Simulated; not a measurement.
# Co6H2, r2SCAN: a self-consistent calculation at fixed positions

Program: an electronic-structure code (development build), plane waves with its own PAW datasets. The cell is a known structure type with other elements put in, at an estimated volume. It was generated, and needn't be a real material.

## Input

Lengths are in Å, energies in eV and positions fractional. Keys for the starting density, mixing and convergence are left out.

```yaml
crystal:
  lattice:
    - [2.388254, 4.136577, 0.0]
    - [-2.388254, 4.136577, 0.0]
    - [0.0, 0.0, 3.843596]
  atoms:
    - { symbol: Co, position: [0.833, 0.833, 0.25], spin: 3.0 }
    - { symbol: Co, position: [0.167, 0.666, 0.75], spin: 3.0 }
    - { symbol: Co, position: [0.334, 0.833, 0.25], spin: 3.0 }
    - { symbol: Co, position: [0.167, 0.167, 0.75], spin: 3.0 }
    - { symbol: Co, position: [0.833, 0.334, 0.25], spin: 3.0 }
    - { symbol: Co, position: [0.666, 0.167, 0.75], spin: 3.0 }
    - { symbol: H, position: [0.3333, 0.3334, 0.25] }
    - { symbol: H, position: [0.6666, 0.6667, 0.75] }
kpoints:
  mp_grid: { grid: [4, 4, 5], shift: [0.0, 0.0, 0.0] }
magnetization:
  spin_polarized: true
scf:
  occupations: { method: fermi_dirac }
hamiltonian:
  pseudopotentials: { kind: paw }
  xc: r2scan
basis:
  ecutwfc: 500
```

## Result

- Free energy: -30816.4465 eV per cell, -3852.0558 eV per atom (its zero depends on the PAW datasets)
- Energy extrapolated to zero smearing: -30816.3624 eV per cell
- Valence electrons: 104
- k-points at the start of the run: 21
- Spin: collinear
- Total spin moment of the cell: about 10.8 μB

Electrons near each atom are the smooth valence density's integral over a sphere (radii in Å: Co 1.39, H 0.66). The spheres may overlap, only waves up to 11 Å⁻¹ are summed, and the values aren't ionic charges. The spin moments are the program's own, from other spheres that don't overlap.

| Atom | Electrons | Spin moment, μB |
|---|---|---|
| Co 1 | 16.86 | 1.89 |
| Co 2 | 16.86 | 1.89 |
| Co 3 | 16.86 | 1.89 |
| Co 4 | 16.86 | 1.89 |
| Co 5 | 16.86 | 1.89 |
| Co 6 | 16.86 | 1.89 |
| H 7 | 0.53 | -0.02 |
| H 8 | 0.53 | -0.02 |

Long-wave Fourier components of the smooth valence density, as its integral over the cell times exp(-iG·r), in electrons:

| h k l | d, Å | Re | Im |
|---|---|---|---|
| 0 1 0 | 4.137 | 13.4 | 0.00 |
| 1 0 0 | 4.137 | 13.4 | 0.00 |
| 1 1 0 | 4.137 | 13.4 | 0.00 |
| 0 1 1 | 2.816 | 20.1 | 0.00 |
| 0 1 -1 | 2.816 | -20.1 | 0.00 |
| 1 0 1 | 2.816 | 20.1 | 0.00 |
| 1 0 -1 | 2.816 | -20.1 | 0.00 |
| 1 1 1 | 2.816 | -20.1 | 0.00 |
| 1 1 -1 | 2.816 | 20.1 | 0.00 |
| 1 -1 0 | 2.388 | -20.9 | 0.00 |
| 1 2 0 | 2.388 | -20.9 | 0.00 |
| 2 1 0 | 2.388 | -20.9 | 0.00 |
| 0 2 0 | 2.068 | -29.9 | 0.00 |
| 2 0 0 | 2.068 | -29.9 | 0.00 |

This state isn't known to be the ground state.
